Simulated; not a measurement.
# Nd2Ir2In8, PBEsol: a self-consistent calculation at fixed positions

Program: an electronic-structure code (development build), plane waves with its own PAW datasets. The cell is a known structure type with other elements put in, at an estimated volume. It was generated, and needn't be a real material.

## Input

Lengths are in Å, energies in eV and positions fractional. Keys for the starting density, mixing and convergence are left out.

```yaml
crystal:
  lattice:
    - [4.498544, 0.0, 0.0]
    - [2.249272, -8.411042, 0.0]
    - [0.0, 0.0, -7.204139]
  atoms:
    - { symbol: Nd, position: [0.3748, 0.2504, 0.75] }
    - { symbol: Nd, position: [0.6252, 0.7496, 0.25] }
    - { symbol: Ir, position: [0.71906, 0.56188, 0.75] }
    - { symbol: Ir, position: [0.28094, 0.43812, 0.25] }
    - { symbol: In, position: [0.18587, 0.62826, 0.9552] }
    - { symbol: In, position: [0.81413, 0.37174, 0.4552] }
    - { symbol: In, position: [0.81413, 0.37174, 0.0448] }
    - { symbol: In, position: [0.18587, 0.62826, 0.5448] }
    - { symbol: In, position: [0.56541, 0.86918, 0.75] }
    - { symbol: In, position: [0.43459, 0.13082, 0.25] }
    - { symbol: In, position: [0.0, 0.0, 0.0] }
    - { symbol: In, position: [0.0, 0.0, 0.5] }
kpoints:
  mp_grid: { grid: [4, 2, 3], shift: [0.0, 0.5, 0.5] }
magnetization:
  spin_polarized: false
scf:
  occupations: { method: fermi_dirac }
  lower_state_search: "off"
hamiltonian:
  pseudopotentials: { kind: paw }
  xc: pbesol
basis:
  ecutwfc: 420
```

## Result

- Free energy: -82274.6133 eV per cell, -6856.2178 eV per atom (its zero depends on the PAW datasets)
- Energy extrapolated to zero smearing: -82273.9440 eV per cell
- Valence electrons: 166
- k-points at the start of the run: 8
- Spin: not polarised

Electrons near each atom are the smooth valence density's integral over a sphere (radii in Å: Nd 1.40, Ir 1.40, In 1.40). The spheres may overlap, only waves up to 11 Å⁻¹ are summed, and the values aren't ionic charges.

| Atom | Electrons |
|---|---|
| Nd 1 | 11.50 |
| Nd 2 | 11.50 |
| Ir 3 | 16.09 |
| Ir 4 | 16.09 |
| In 5 | 11.67 |
| In 6 | 11.67 |
| In 7 | 11.67 |
| In 8 | 11.67 |
| In 9 | 11.58 |
| In 10 | 11.58 |
| In 11 | 11.47 |
| In 12 | 11.47 |

Long-wave Fourier components of the smooth valence density, as the integral over the cell of the density times exp(-iG·r), in electrons:

| h k l | d, Å | Re | Im |
|---|---|---|---|
| 0 1 0 | 8.411 | -22.3 | 0.00 |
| 0 1 1 | 5.471 | -13.8 | 0.00 |
| 0 1 -1 | 5.471 | 13.8 | 0.00 |
| 1 0 0 | 4.346 | -1.32 | 0.00 |
| 1 1 0 | 4.346 | -1.32 | 0.00 |
| 0 2 0 | 4.205 | 16.4 | 0.00 |
| 1 0 1 | 3.721 | -9.93 | 0.00 |
| 1 0 -1 | 3.721 | 9.93 | 0.00 |
| 1 1 1 | 3.721 | 9.93 | 0.00 |
| 1 1 -1 | 3.721 | -9.93 | 0.00 |
| 0 2 1 | 3.632 | 8.69 | 0.00 |
| 0 2 -1 | 3.632 | -8.69 | 0.00 |
| 0 0 2 | 3.602 | -9.91 | 0.00 |
| 1 2 0 | 3.509 | 2.94 | 0.00 |

This state isn't known to be the ground state. Spin polarisation was switched off, and a magnetic state may lie much lower.
